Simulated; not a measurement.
# Fe2Sb4, a composed functional: a self-consistent calculation at fixed positions

Program: an electronic-structure code (development build), plane waves with its own PAW datasets. The cell is a crystal's, with a point defect. It was generated, and needn't be a real material.

## Input

Lengths are in Å, energies in eV and positions fractional. Keys for the starting density, mixing and convergence are left out.

```yaml
crystal:
  lattice:
    - [5.822628, 0.035815, -0.012909]
    - [0.040143, 6.496264, 0.011404]
    - [-0.007076, 0.005577, 3.276294]
  atoms:
    - { symbol: Fe, position: [0.009678, 0.002595, 0.997663] }
    - { symbol: Sb, position: [0.500307, 0.500702, 0.472084] }
    - { symbol: Sb, position: [0.183523, 0.354933, 0.005985] }
    - { symbol: Sb, position: [0.813258, 0.653888, 0.974542] }
    - { symbol: Fe, position: [0.691854, 0.140566, 0.517519] }
    - { symbol: Sb, position: [0.303857, 0.859849, 0.52028] }
kpoints:
  mp_grid: { grid: [2, 2, 4], shift: [0, 0, 0] }
magnetization:
  spin_polarized: false
scf:
  occupations: { method: fermi_dirac }
hamiltonian:
  pseudopotentials: { kind: paw }
  xc:
    exchange: pbe
    correlation: pbe
    exx: { coeff: 0.175, omega: 0.139 }
basis:
  ecutwfc: 420
```

## Result

The hybrid ran on the mesh above. Its free energy and density were then corrected to a 3×3×6 mesh, by adding the change that a PBE run showed between the two meshes.

- Free energy: -34900.2353 eV per cell, -5816.7059 eV per atom (its zero depends on the PAW datasets)
- Valence electrons: 92
- k-points at the start of the run: 12
- Spin: not polarised

Electrons near each atom are the smooth valence density's integral over a sphere (radii in Å: Fe 1.40, Sb 1.40). The spheres may overlap, only waves up to 11 Å⁻¹ are summed, and the values aren't ionic charges.

| Atom | Electrons |
|---|---|
| Fe 1 | 15.86 |
| Sb 2 | 13.64 |
| Sb 3 | 13.32 |
| Sb 4 | 13.32 |
| Fe 5 | 15.26 |
| Sb 6 | 13.27 |

Long-wave Fourier components of the smooth valence density, as its integral over the cell times exp(-iG·r), in electrons:

| h k l | d, Å | Re | Im |
|---|---|---|---|
| 0 1 0 | 6.496 | 4.06 | -1.08 |
| 1 0 0 | 5.822 | 2.49 | 0.81 |
| 1 1 0 | 4.362 | 15.2 | 1.30 |
| 1 -1 0 | 4.309 | 12.8 | 0.18 |
| 0 0 1 | 3.276 | 0.30 | 2.20 |
| 0 2 0 | 3.248 | 11.7 | -2.54 |
| 0 1 1 | 2.929 | -4.18 | 4.56 |
| 0 1 -1 | 2.921 | -1.61 | -0.62 |
| 2 0 0 | 2.911 | -7.11 | -3.83 |
| 1 0 -1 | 2.861 | 34.7 | -4.30 |
| 1 2 0 | 2.852 | 34.6 | -0.93 |
| 1 0 1 | 2.850 | 31.3 | -1.80 |
| 1 -2 0 | 2.822 | -30.7 | -3.12 |
| 2 1 0 | 2.669 | -18.7 | -1.41 |

This state isn't known to be the ground state.
